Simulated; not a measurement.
# Ta2I4O2, PBE: a self-consistent calculation at fixed positions

Program: an electronic-structure code (development build), plane waves with its own PAW datasets. The cell matches entry 2004011 of the Crystallography Open Database, at 1.002 times its volume per atom.

## Input

Lengths are in Å, energies in eV and positions fractional. Keys for the starting density, mixing and convergence are left out.

```yaml
crystal:
  lattice:
    - [0.0, 3.865048, 0.0]
    - [7.656953, -1.932524, 0.0]
    - [1.976519, 0.0, -7.20516]
  atoms:
    - { symbol: Ta, position: [0.00031, 0.00062, 0.7074] }
    - { symbol: Ta, position: [0.99969, 0.99938, 0.2926] }
    - { symbol: I, position: [0.12782, 0.25564, 0.9322] }
    - { symbol: I, position: [0.87218, 0.74436, 0.0678] }
    - { symbol: I, position: [0.15473, 0.30946, 0.4143] }
    - { symbol: I, position: [0.84527, 0.69054, 0.5857] }
    - { symbol: O, position: [0.4977, 0.9954, 0.707] }
    - { symbol: O, position: [0.5023, 0.0046, 0.293] }
kpoints:
  mp_grid: { grid: [5, 3, 3], shift: [0.0, 0.0, 0.0] }
magnetization:
  spin_polarized: false
scf:
  occupations: { method: fermi_dirac }
  lower_state_search: "off"
hamiltonian:
  pseudopotentials: { kind: paw }
  xc: pbe
basis:
  ecutwfc: 420
```

## Result

- Free energy: -51056.4601 eV per cell, -6382.0575 eV per atom (its zero depends on the PAW datasets)
- Energy extrapolated to zero smearing: -51056.4578 eV per cell
- Valence electrons: 106
- k-points at the start of the run: 23
- Spin: not polarised

Electrons near each atom are the smooth valence density's integral over a sphere (radii in Å: Ta 1.40, I 1.40, O 0.95). The spheres may overlap, only waves up to 11 Å⁻¹ are summed, and the values aren't ionic charges.

| Atom | Electrons |
|---|---|
| Ta 1 | 11.46 |
| Ta 2 | 11.46 |
| I 3 | 15.14 |
| I 4 | 15.14 |
| I 5 | 15.17 |
| I 6 | 15.17 |
| O 7 | 5.77 |
| O 8 | 5.77 |

Long-wave Fourier components of the smooth valence density, as the integral over the cell of the density times exp(-iG·r), in electrons:

| h k l | d, Å | Re | Im |
|---|---|---|---|
| 0 1 0 | 7.384 | 21.8 | 0.00 |
| 0 0 1 | 7.205 | -7.37 | 0.00 |
| 0 1 1 | 6.013 | -2.52 | 0.00 |
| 0 1 -1 | 4.586 | 1.55 | 0.00 |
| 1 0 0 | 3.739 | 36.0 | 0.00 |
| 1 -1 0 | 3.739 | 36.0 | 0.00 |
| 0 2 1 | 3.708 | -6.40 | 0.00 |
| 0 2 0 | 3.692 | -15.2 | 0.00 |
| 0 1 2 | 3.639 | 10.6 | 0.00 |
| 0 0 2 | 3.603 | 4.76 | 0.00 |
| 1 0 1 | 3.414 | -0.76 | 0.00 |
| 1 -1 -1 | 3.414 | -0.76 | 0.00 |
| 1 0 -1 | 3.232 | 4.40 | 0.00 |
| 1 -1 1 | 3.232 | 4.40 | 0.00 |

This state isn't known to be the ground state.
